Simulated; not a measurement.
# AuEu3O6, r2SCAN: a self-consistent calculation at fixed positions

Program: an electronic-structure code (development build), plane waves with its own PAW datasets. The cell is strained, with displaced atoms. It was generated, and needn't be a real material.

## Input

Lengths are in Å, energies in eV and positions fractional. Keys for the starting density, mixing and convergence are left out.

```yaml
crystal:
  lattice:
    - [3.755451, 0.102372, -0.082969]
    - [0.064887, 5.624783, -0.060741]
    - [-1.765133, -0.249576, 7.007426]
  atoms:
    - { symbol: Au, position: [0.003217, 0.980904, 0.976809] }
    - { symbol: Eu, position: [0.401748, 0.464661, 0.240174] }
    - { symbol: Eu, position: [0.636988, 0.514666, 0.751393] }
    - { symbol: O, position: [0.139814, 0.306952, 0.887718] }
    - { symbol: O, position: [0.788752, 0.712531, 0.089298] }
    - { symbol: O, position: [0.475828, 0.780359, 0.462005] }
    - { symbol: O, position: [0.528928, 0.257907, 0.512576] }
    - { symbol: O, position: [0.104032, 0.795097, 0.79396] }
    - { symbol: O, position: [0.849914, 0.224628, 0.187775] }
    - { symbol: Eu, position: [0.992161, 0.98114, 0.507766] }
kpoints:
  mp_grid: { grid: [5, 3, 3], shift: [0.0, 0.5, 0.5] }
magnetization:
  spin_polarized: false
scf:
  occupations: { method: methfessel_paxton, width: 0.241 }
hamiltonian:
  pseudopotentials: { kind: paw }
  xc: r2scan
basis:
  ecutwfc: 500
```

## Result

- Free energy: -42903.7168 eV per cell, -4290.3717 eV per atom (its zero depends on the PAW datasets)
- Energy extrapolated to zero smearing: -42903.7172 eV per cell
- Valence electrons: 106
- k-points at the start of the run: 23
- Spin: not polarised

Electrons near each atom are the smooth valence density's integral over a sphere (radii in Å: Au 1.40, Eu 1.40, O 0.95). The spheres may overlap, only waves up to 11 Å⁻¹ are summed, and the values aren't ionic charges.

| Atom | Electrons |
|---|---|
| Au 1 | 18.41 |
| Eu 2 | 14.73 |
| Eu 3 | 14.81 |
| O 4 | 5.66 |
| O 5 | 5.62 |
| O 6 | 5.75 |
| O 7 | 5.75 |
| O 8 | 5.91 |
| O 9 | 5.66 |
| Eu 10 | 14.80 |

Long-wave Fourier components of the smooth valence density, as its integral over the cell times exp(-iG·r), in electrons:

| h k l | d, Å | Re | Im |
|---|---|---|---|
| 0 0 1 | 6.964 | 4.87 | 3.14 |
| 0 1 0 | 5.617 | 2.54 | 1.70 |
| 0 1 -1 | 4.457 | 5.15 | -1.95 |
| 0 1 1 | 4.291 | -7.52 | 2.56 |
| 1 0 -1 | 3.630 | 20.4 | -6.96 |
| 1 0 0 | 3.621 | 9.24 | 4.50 |
| 0 0 2 | 3.482 | 6.21 | 2.52 |
| 1 1 -1 | 3.117 | -13.3 | -2.13 |
| 1 1 0 | 3.082 | 33.4 | 1.12 |
| 0 1 -2 | 3.012 | 38.3 | 0.51 |
| 1 -1 0 | 3.006 | 35.9 | -4.59 |
| 1 -1 -1 | 2.985 | -7.58 | -0.43 |
| 1 0 -2 | 2.927 | 10.4 | -3.88 |
| 1 0 1 | 2.912 | 12.7 | 7.13 |

This state isn't known to be the ground state.
